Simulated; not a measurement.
# Li2Mn4O8, r2SCAN: a self-consistent calculation at fixed positions

Program: an electronic-structure code (development build), plane waves with its own PAW datasets. The cell matches entry 1513966 of the Crystallography Open Database, at 0.967 times its volume per atom.

## Input

Lengths are in Å, energies in eV and positions fractional. Keys for the starting density, mixing and convergence are left out.

```yaml
crystal:
  lattice:
    - [0.0, 4.07425395, 4.07425395]
    - [4.07425395, 0.0, 4.07425395]
    - [4.07425395, 4.07425395, 0.0]
  atoms:
    - { symbol: Li, position: [0.0, 0.0, 0.0], spin: 0.0 }
    - { symbol: Li, position: [0.25, 0.25, 0.25], spin: 0.0 }
    - { symbol: Mn, position: [0.625, 0.625, 0.625], spin: 4.5 }
    - { symbol: Mn, position: [0.125, 0.625, 0.625], spin: -4.5 }
    - { symbol: Mn, position: [0.625, 0.625, 0.125], spin: 4.5 }
    - { symbol: Mn, position: [0.625, 0.125, 0.625], spin: -4.5 }
    - { symbol: O, position: [0.387, 0.387, 0.387], spin: 0.0 }
    - { symbol: O, position: [0.411, 0.863, 0.863], spin: 0.0 }
    - { symbol: O, position: [0.387, 0.387, 0.839], spin: 0.0 }
    - { symbol: O, position: [0.863, 0.411, 0.863], spin: 0.0 }
    - { symbol: O, position: [0.839, 0.387, 0.387], spin: 0.0 }
    - { symbol: O, position: [0.863, 0.863, 0.863], spin: 0.0 }
    - { symbol: O, position: [0.387, 0.839, 0.387], spin: 0.0 }
    - { symbol: O, position: [0.863, 0.863, 0.411], spin: 0.0 }
kpoints:
  mp_grid: { grid: [4, 4, 4], shift: [0.0, 0.0, 0.0] }
magnetization:
  spin_polarized: true
scf:
  occupations: { method: fermi_dirac }
hamiltonian:
  pseudopotentials: { kind: paw }
  xc: r2scan
basis:
  ecutwfc: 500
```

## Result

- Free energy: -20583.9204 eV per cell, -1470.2800 eV per atom (its zero depends on the PAW datasets)
- Energy extrapolated to zero smearing: -20583.8159 eV per cell
- Valence electrons: 114
- k-points at the start of the run: 18
- Spin: collinear
- Total spin moment of the cell: about 0.0 μB

Electrons near each atom are the smooth valence density's integral over a sphere (radii in Å: Li 1.40, Mn 1.40, O 0.95). The spheres may overlap, only waves up to 11 Å⁻¹ are summed, and the values aren't ionic charges. The spin moments are the program's own, from other spheres that don't overlap.

| Atom | Electrons | Spin moment, μB |
|---|---|---|
| Li 1 | 3.75 | 0.00 |
| Li 2 | 3.75 | 0.00 |
| Mn 3 | 15.50 | 2.83 |
| Mn 4 | 15.50 | -2.83 |
| Mn 5 | 15.50 | 2.83 |
| Mn 6 | 15.50 | -2.83 |
| O 7 | 5.77 | -0.02 |
| O 8 | 5.77 | 0.02 |
| O 9 | 5.77 | -0.02 |
| O 10 | 5.77 | 0.02 |
| O 11 | 5.77 | 0.02 |
| O 12 | 5.77 | -0.02 |
| O 13 | 5.77 | 0.02 |
| O 14 | 5.77 | -0.02 |

Long-wave Fourier components of the smooth valence density, as its integral over the cell times exp(-iG·r), in electrons:

| h k l | d, Å | Re | Im |
|---|---|---|---|
| 0 0 1 | 4.705 | -18.7 | 18.7 |
| 0 1 0 | 4.705 | -18.7 | 18.7 |
| 1 0 0 | 4.705 | -18.7 | 18.7 |
| 1 1 1 | 4.705 | -18.7 | -18.7 |
| 0 1 -1 | 2.881 | 4.52 | 0.00 |
| 1 0 -1 | 2.881 | 4.52 | 0.00 |
| 1 1 2 | 2.881 | 4.54 | 0.00 |
| 1 2 1 | 2.881 | 4.52 | 0.00 |
| 1 -1 0 | 2.881 | 4.54 | 0.00 |
| 2 1 1 | 2.881 | 4.52 | 0.00 |
| 0 1 2 | 2.457 | 13.5 | 13.5 |
| 0 2 1 | 2.457 | 13.5 | 13.5 |
| 1 0 2 | 2.457 | 13.5 | 13.5 |
| 1 1 -1 | 2.457 | 13.5 | -13.5 |

This state isn't known to be the ground state.
